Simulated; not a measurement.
# Hf2Si2N2, r2SCAN: a self-consistent calculation at fixed positions

Program: an electronic-structure code (development build), plane waves with its own PAW datasets. The cell is a known structure type with other elements put in, then strained and with its atoms displaced. It was generated, and needn't be a real material.

## Input

Lengths are in Å, energies in eV and positions fractional. Keys for the starting density, mixing and convergence are left out.

```yaml
crystal:
  lattice:
    - [3.171888, -0.007506, -0.000606]
    - [-0.007506, 3.175693, -0.001557]
    - [-0.001389, -0.003569, 7.285517]
  atoms:
    - { symbol: Hf, position: [0.996462, 0.509677, 0.246425] }
    - { symbol: Hf, position: [0.490803, 0.988919, 0.743362] }
    - { symbol: Si, position: [0.973559, 0.014986, 0.000871] }
    - { symbol: Si, position: [0.499001, 0.488599, 0.99019] }
    - { symbol: "N", position: [0.028045, 0.506881, 0.611156] }
    - { symbol: "N", position: [0.490713, 0.977568, 0.380356] }
kpoints:
  mp_grid: { grid: [6, 6, 3], shift: [0.0, 0.0, 0.5] }
magnetization:
  spin_polarized: false
scf:
  occupations: { method: fermi_dirac }
  lower_state_search: "off"
hamiltonian:
  pseudopotentials: { kind: paw }
  xc: r2scan
basis:
  ecutwfc: 500
```

## Result

- Free energy: -33511.7373 eV per cell, -5585.2895 eV per atom (its zero depends on the PAW datasets)
- Energy extrapolated to zero smearing: -33511.6950 eV per cell
- Valence electrons: 70
- k-points at the start of the run: 56
- Spin: not polarised

Electrons near each atom are the smooth valence density's integral over a sphere (radii in Å: Hf 1.40, Si 1.40, N 1.02). The spheres may overlap, only waves up to 11 Å⁻¹ are summed, and the values aren't ionic charges.

| Atom | Electrons |
|---|---|
| Hf 1 | 24.48 |
| Hf 2 | 24.48 |
| Si 3 | 4.92 |
| Si 4 | 4.92 |
| N 5 | 4.60 |
| N 6 | 4.60 |

Long-wave Fourier components of the smooth valence density, as its integral over the cell times exp(-iG·r), in electrons:

| h k l | d, Å | Re | Im |
|---|---|---|---|
| 0 0 1 | 7.285 | -0.99 | -0.02 |
| 0 0 2 | 3.643 | -34.5 | -2.26 |
| 0 1 0 | 3.176 | -0.04 | 2.77 |
| 1 0 0 | 3.172 | -0.04 | -1.24 |
| 0 1 -1 | 2.912 | -1.04 | -30.3 |
| 0 1 1 | 2.910 | -0.88 | 29.0 |
| 1 0 -1 | 2.909 | -0.62 | 30.7 |
| 1 0 1 | 2.908 | 2.61 | -29.0 |
| 0 0 3 | 2.429 | 4.69 | 0.39 |
| 0 1 -2 | 2.395 | -0.11 | -6.79 |
| 0 1 2 | 2.393 | -0.38 | 2.80 |
| 1 0 -2 | 2.393 | 0.60 | 5.49 |
| 1 0 2 | 2.392 | -0.15 | -4.36 |
| 1 -1 0 | 2.249 | -31.6 | -0.39 |

This state isn't known to be the ground state.
